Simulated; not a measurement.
# MgLa, r2SCANh: a self-consistent calculation at fixed positions

Program: an electronic-structure code (development build), plane waves with its own PAW datasets. The cell is strained, with displaced atoms. It was generated, and needn't be a real material.

## Input

Lengths are in Å, energies in eV and positions fractional. Keys for the starting density, mixing and convergence are left out.

```yaml
crystal:
  lattice:
    - [4.01223, -0.057325, -0.022696]
    - [-0.057325, 3.952402, 0.001796]
    - [-0.022696, 0.001796, 4.040329]
  atoms:
    - { symbol: Mg, position: [0.971742, 0.946473, 0.950745] }
    - { symbol: La, position: [0.495566, 0.528973, 0.507324] }
kpoints:
  mp_grid: { grid: [3, 3, 3], shift: [0, 0, 0] }
magnetization:
  spin_polarized: false
scf:
  occupations: { method: cold, width: 0.0169 }
hamiltonian:
  pseudopotentials: { kind: paw }
  xc: r2scanh
basis:
  ecutwfc: 500
```

## Result

The hybrid ran on the mesh above. Its free energy and density were then corrected to a 5×5×5 mesh, by adding the change that an r2SCAN run showed between the two meshes.

- Free energy: -8190.9238 eV per cell, -4095.4619 eV per atom (its zero depends on the PAW datasets)
- Valence electrons: 21
- k-points at the start of the run: 14
- Spin: not polarised

Electrons near each atom are the smooth valence density's integral over a sphere (radii in Å: Mg 1.40, La 1.40). The spheres may overlap, only waves up to 11 Å⁻¹ are summed, and the values aren't ionic charges.

| Atom | Electrons |
|---|---|
| Mg 1 | 8.90 |
| La 2 | 8.17 |

Long-wave Fourier components of the smooth valence density, as its integral over the cell times exp(-iG·r), in electrons:

| h k l | d, Å | Re | Im |
|---|---|---|---|
| 0 0 1 | 4.040 | 1.72 | 2.74 |
| 1 0 0 | 4.011 | 1.98 | 1.26 |
| 0 1 0 | 3.951 | 1.80 | 3.70 |
| 1 0 -1 | 2.862 | 10.4 | -0.65 |
| 1 -1 0 | 2.856 | 10.3 | -0.35 |
| 1 0 1 | 2.830 | 9.55 | 3.17 |
| 0 1 1 | 2.826 | 8.89 | 3.36 |
| 0 1 -1 | 2.824 | 10.4 | -0.29 |
| 1 1 0 | 2.775 | 9.24 | 2.83 |
| 1 -1 -1 | 2.342 | 3.24 | -3.41 |
| 1 -1 1 | 2.323 | 3.83 | 0.55 |
| 1 1 -1 | 2.295 | 3.80 | 1.50 |
| 1 1 1 | 2.280 | 1.99 | 4.93 |
| 0 0 2 | 2.020 | 6.26 | 3.23 |

This state isn't known to be the ground state.
